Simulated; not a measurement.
# O4ErIBi2, a composed functional: a self-consistent calculation at fixed positions

Program: an electronic-structure code (development build), plane waves with its own PAW datasets. The cell is a known structure type with other elements put in, at an estimated volume. It was generated, and needn't be a real material.

## Input

Lengths are in Å, energies in eV and positions fractional. Keys for the starting density, mixing and convergence are left out.

```yaml
crystal:
  lattice:
    - [3.96311235, 0.0, 0.0]
    - [0.0, 3.96311235, 0.0]
    - [0.0, 0.0, 9.1247821]
  atoms:
    - { symbol: O, position: [0.5, 0.0, 0.839] }
    - { symbol: O, position: [0.0, 0.5, 0.839] }
    - { symbol: O, position: [0.5, 0.0, 0.161] }
    - { symbol: O, position: [0.0, 0.5, 0.161] }
    - { symbol: Er, position: [0.0, 0.0, 0.0] }
    - { symbol: I, position: [0.0, 0.0, 0.5] }
    - { symbol: Bi, position: [0.5, 0.5, 0.7166] }
    - { symbol: Bi, position: [0.5, 0.5, 0.2834] }
kpoints:
  mp_grid: { grid: [5, 5, 2], shift: [0.5, 0.5, 0.0] }
magnetization:
  spin_polarized: false
scf:
  occupations: { method: fermi_dirac }
  lower_state_search: standard
hamiltonian:
  pseudopotentials: { kind: paw }
  xc: { exchange: r2scan, correlation: pbe }
basis:
  ecutwfc: 500
```

## Result

- Free energy: -46720.1498 eV per cell, -5840.0187 eV per atom (its zero depends on the PAW datasets)
- Energy extrapolated to zero smearing: -46719.9623 eV per cell
- Valence electrons: 93
- k-points at the start of the run: 26 (the crystal's symmetry wasn't imposed)
- Spin: not polarised

Electrons near each atom are the smooth valence density's integral over a sphere (radii in Å: O 0.95, Er 1.40, I 1.40, Bi 1.40). The spheres may overlap, only waves up to 11 Å⁻¹ are summed, and the values aren't ionic charges.

| Atom | Electrons |
|---|---|
| O 1 | 5.69 |
| O 2 | 5.69 |
| O 3 | 5.69 |
| O 4 | 5.69 |
| Er 5 | 19.72 |
| I 6 | 15.18 |
| Bi 7 | 12.64 |
| Bi 8 | 12.64 |

Long-wave Fourier components of the smooth valence density, as its integral over the cell times exp(-iG·r), in electrons:

| h k l | d, Å | Re | Im |
|---|---|---|---|
| 0 0 1 | 9.125 | 11.5 | 0.00 |
| 0 0 2 | 4.562 | 1.76 | 0.00 |
| 0 1 0 | 3.963 | 9.42 | 0.00 |
| 1 0 0 | 3.963 | 9.40 | 0.00 |
| 0 1 1 | 3.635 | 8.39 | 0.00 |
| 0 1 -1 | 3.635 | 8.39 | 0.00 |
| 1 0 1 | 3.635 | 8.38 | 0.00 |
| 1 0 -1 | 3.635 | 8.38 | 0.00 |
| 0 0 3 | 3.042 | -4.50 | 0.00 |
| 0 1 2 | 2.992 | 38.7 | 0.00 |
| 0 1 -2 | 2.992 | 38.7 | 0.00 |
| 1 0 2 | 2.992 | 38.7 | 0.00 |
| 1 0 -2 | 2.992 | 38.7 | 0.00 |
| 1 1 0 | 2.802 | 20.5 | 0.00 |

This state isn't known to be the ground state.
